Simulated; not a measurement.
# Te16Sc15, PBE: a self-consistent calculation at fixed positions

Program: an electronic-structure code (development build), plane waves with its own PAW datasets. The cell is a crystal's, with a point defect. It was generated, and needn't be a real material.

## Input

Lengths are in Å, energies in eV and positions fractional. Keys for the starting density, mixing and convergence are left out.

```yaml
crystal:
  lattice:
    - [-5.508511, 0.226029, 5.687053]
    - [5.511817, 0.08147, 5.690359]
    - [-0.144559, 11.739401, 0.3075]
  atoms:
    - { symbol: Te, position: [0.001774, 0.488204, 0.247183] }
    - { symbol: Te, position: [0.020306, 0.007063, 0.227778] }
    - { symbol: Te, position: [0.240627, 0.758446, 0.506884] }
    - { symbol: Te, position: [0.018892, 0.977809, 0.737026] }
    - { symbol: Te, position: [0.267291, 0.266632, 0.470029] }
    - { symbol: Te, position: [0.00241, 0.526834, 0.752719] }
    - { symbol: Te, position: [0.483835, 0.989216, 0.743175] }
    - { symbol: Te, position: [0.269022, 0.24349, 0.988787] }
    - { symbol: Te, position: [0.520813, 0.505001, 0.768826] }
    - { symbol: Te, position: [0.22938, 0.742662, 0.005501] }
    - { symbol: Te, position: [0.746658, 0.275266, 0.006541] }
    - { symbol: Te, position: [0.496248, 0.520367, 0.259985] }
    - { symbol: Te, position: [0.74626, 0.720549, 0.97213] }
    - { symbol: Te, position: [0.484509, 0.992109, 0.271882] }
    - { symbol: Te, position: [0.731093, 0.749269, 0.501822] }
    - { symbol: Te, position: [0.759304, 0.244181, 0.483956] }
    - { symbol: Sc, position: [0.014616, 0.014196, 0.984965] }
    - { symbol: Sc, position: [0.987612, 0.530819, 0.000945] }
    - { symbol: Sc, position: [0.237341, 0.241097, 0.25064] }
    - { symbol: Sc, position: [0.029632, 0.479755, 0.500714] }
    - { symbol: Sc, position: [0.248127, 0.745189, 0.24104] }
    - { symbol: Sc, position: [0.987159, 0.021995, 0.503061] }
    - { symbol: Sc, position: [0.500689, 0.508957, 0.526793] }
    - { symbol: Sc, position: [0.231076, 0.752491, 0.732832] }
    - { symbol: Sc, position: [0.475271, 0.009171, 0.470167] }
    - { symbol: Sc, position: [0.789316, 0.763706, 0.773852] }
    - { symbol: Sc, position: [0.499095, 0.987716, 0.978747] }
    - { symbol: Sc, position: [0.758956, 0.259015, 0.779647] }
    - { symbol: Sc, position: [0.516676, 0.513035, 0.017661] }
    - { symbol: Sc, position: [0.719347, 0.248413, 0.23609] }
    - { symbol: Sc, position: [0.763515, 0.764377, 0.244235] }
kpoints:
  mp_grid: { grid: [3, 3, 2], shift: [0.5, 0.5, 0.5] }
magnetization:
  spin_polarized: false
scf:
  occupations: { method: gaussian, width: 0.2398 }
  lower_state_search: "off"
hamiltonian:
  pseudopotentials: { kind: paw }
  xc: pbe
basis:
  ecutwfc: 420
```

## Result

- Free energy: -143739.5909 eV per cell, -4636.7610 eV per atom (its zero depends on the PAW datasets)
- Energy extrapolated to zero smearing: -143739.2797 eV per cell
- Valence electrons: 421
- k-points at the start of the run: 9
- Spin: not polarised

Electrons near each atom are the smooth valence density's integral over a sphere (radii in Å: Te 1.40, Sc 1.40). The spheres may overlap, only waves up to 11 Å⁻¹ are summed, and the values aren't ionic charges.

| Atom | Electrons |
|---|---|
| Te 1 | 14.37 |
| Te 2 | 14.40 |
| Te 3 | 14.41 |
| Te 4 | 14.51 |
| Te 5 | 14.52 |
| Te 6 | 14.45 |
| Te 7 | 14.26 |
| Te 8 | 14.30 |
| Te 9 | 14.31 |
| Te 10 | 14.43 |
| Te 11 | 14.46 |
| Te 12 | 14.39 |
| Te 13 | 14.66 |
| Te 14 | 14.54 |
| Te 15 | 14.30 |
| Te 16 | 14.38 |
| Sc 17 | 9.64 |
| Sc 18 | 9.92 |
| Sc 19 | 9.87 |
| Sc 20 | 9.70 |
| Sc 21 | 9.78 |
| Sc 22 | 9.72 |
| Sc 23 | 9.64 |
| Sc 24 | 9.99 |
| Sc 25 | 10.02 |
| Sc 26 | 10.16 |
| Sc 27 | 9.61 |
| Sc 28 | 9.60 |
| Sc 29 | 9.87 |
| Sc 30 | 9.68 |
| Sc 31 | 9.57 |

Long-wave Fourier components of the smooth valence density, as its integral over the cell times exp(-iG·r), in electrons:

| h k l | d, Å | Re | Im |
|---|---|---|---|
| 0 0 1 | 11.724 | 3.95 | -10.3 |
| 0 1 0 | 7.917 | -3.35 | 16.6 |
| 1 0 0 | 7.904 | 1.81 | 2.62 |
| 1 0 1 | 6.729 | -9.51 | 13.6 |
| 0 1 1 | 6.619 | -28.4 | 2.16 |
| 0 1 -1 | 6.505 | 13.3 | 3.27 |
| 1 0 -1 | 6.392 | 17.7 | 2.99 |
| 0 0 2 | 5.862 | 8.09 | 15.1 |
| 1 1 0 | 5.683 | 9.64 | -7.50 |
| 1 -1 0 | 5.509 | -8.52 | -15.0 |
| 1 1 1 | 5.224 | -0.92 | 5.27 |
| 1 -1 1 | 5.035 | 12.5 | -18.8 |
| 1 1 -1 | 5.010 | 7.16 | -11.7 |
| 1 -1 -1 | 4.938 | -6.86 | -9.62 |

This state isn't known to be the ground state.
